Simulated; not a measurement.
# H6Sc2Re6, PBE: a self-consistent calculation at fixed positions

Program: an electronic-structure code (development build), plane waves with its own PAW datasets. The cell is a known structure type with other elements put in, at an estimated volume. It was generated, and needn't be a real material.

## Input

Lengths are in Å, energies in eV and positions fractional. Keys for the starting density, mixing and convergence are left out.

```yaml
crystal:
  lattice:
    - [3.302867, 0.0, 0.0]
    - [-1.651433, 2.860371, 0.0]
    - [0.0, 0.0, 16.515317]
  atoms:
    - { symbol: H, position: [0.3333, 0.6667, 0.25] }
    - { symbol: H, position: [0.6666, 0.3333, 0.75] }
    - { symbol: H, position: [0.3333, 0.6667, 0.5876] }
    - { symbol: H, position: [0.6666, 0.3333, 0.0876] }
    - { symbol: H, position: [0.3333, 0.6667, 0.9124] }
    - { symbol: H, position: [0.6667, 0.3334, 0.4124] }
    - { symbol: Sc, position: [0.0, 0.0, 0.0] }
    - { symbol: Sc, position: [0.0, 0.0, 0.5] }
    - { symbol: Re, position: [0.3333, 0.6667, 0.1293] }
    - { symbol: Re, position: [0.6666, 0.3333, 0.6293] }
    - { symbol: Re, position: [0.3333, 0.6667, 0.3707] }
    - { symbol: Re, position: [0.6667, 0.3334, 0.8707] }
    - { symbol: Re, position: [0.3333, 0.6667, 0.75] }
    - { symbol: Re, position: [0.6666, 0.3333, 0.25] }
kpoints:
  mp_grid: { grid: [6, 6, 1], shift: [0.0, 0.0, 0.0] }
magnetization:
  spin_polarized: false
scf:
  occupations: { method: fermi_dirac, width: 0.112 }
  lower_state_search: "off"
hamiltonian:
  pseudopotentials: { kind: paw }
  xc: pbe
basis:
  ecutwfc: 420
```

## Result

- Free energy: -69570.1715 eV per cell, -4969.2980 eV per atom (its zero depends on the PAW datasets)
- Energy extrapolated to zero smearing: -69570.0103 eV per cell
- Valence electrons: 118
- k-points at the start of the run: 20
- Spin: not polarised

Electrons near each atom are the smooth valence density's integral over a sphere (radii in Å: H 0.66, Sc 1.40, Re 1.40). The spheres may overlap, only waves up to 11 Å⁻¹ are summed, and the values aren't ionic charges.

| Atom | Electrons |
|---|---|
| H 1 | 0.77 |
| H 2 | 0.77 |
| H 3 | 0.66 |
| H 4 | 0.66 |
| H 5 | 0.66 |
| H 6 | 0.66 |
| Sc 7 | 9.80 |
| Sc 8 | 9.80 |
| Re 9 | 13.64 |
| Re 10 | 13.64 |
| Re 11 | 13.64 |
| Re 12 | 13.64 |
| Re 13 | 13.70 |
| Re 14 | 13.70 |

Long-wave Fourier components of the smooth valence density, as its integral over the cell times exp(-iG·r), in electrons:

| h k l | d, Å | Re | Im |
|---|---|---|---|
| 0 0 2 | 8.258 | -10.4 | 0.00 |
| 0 0 4 | 4.129 | -5.57 | 0.00 |
| 0 1 0 | 2.860 | -13.0 | 0.00 |
| 1 0 0 | 2.860 | -13.0 | -0.01 |
| 1 -1 0 | 2.860 | -13.0 | -0.01 |
| 0 1 1 | 2.818 | 6.00 | 0.00 |
| 0 1 -1 | 2.818 | -6.01 | 0.00 |
| 1 0 1 | 2.818 | -6.00 | 0.00 |
| 1 0 -1 | 2.818 | 6.01 | 0.00 |
| 1 -1 1 | 2.818 | 6.00 | 0.00 |
| 1 -1 -1 | 2.818 | -6.00 | 0.00 |
| 0 0 6 | 2.753 | -1.53 | 0.00 |
| 0 1 2 | 2.703 | 19.6 | 0.00 |
| 0 1 -2 | 2.703 | 19.6 | 0.00 |

This state isn't known to be the ground state.
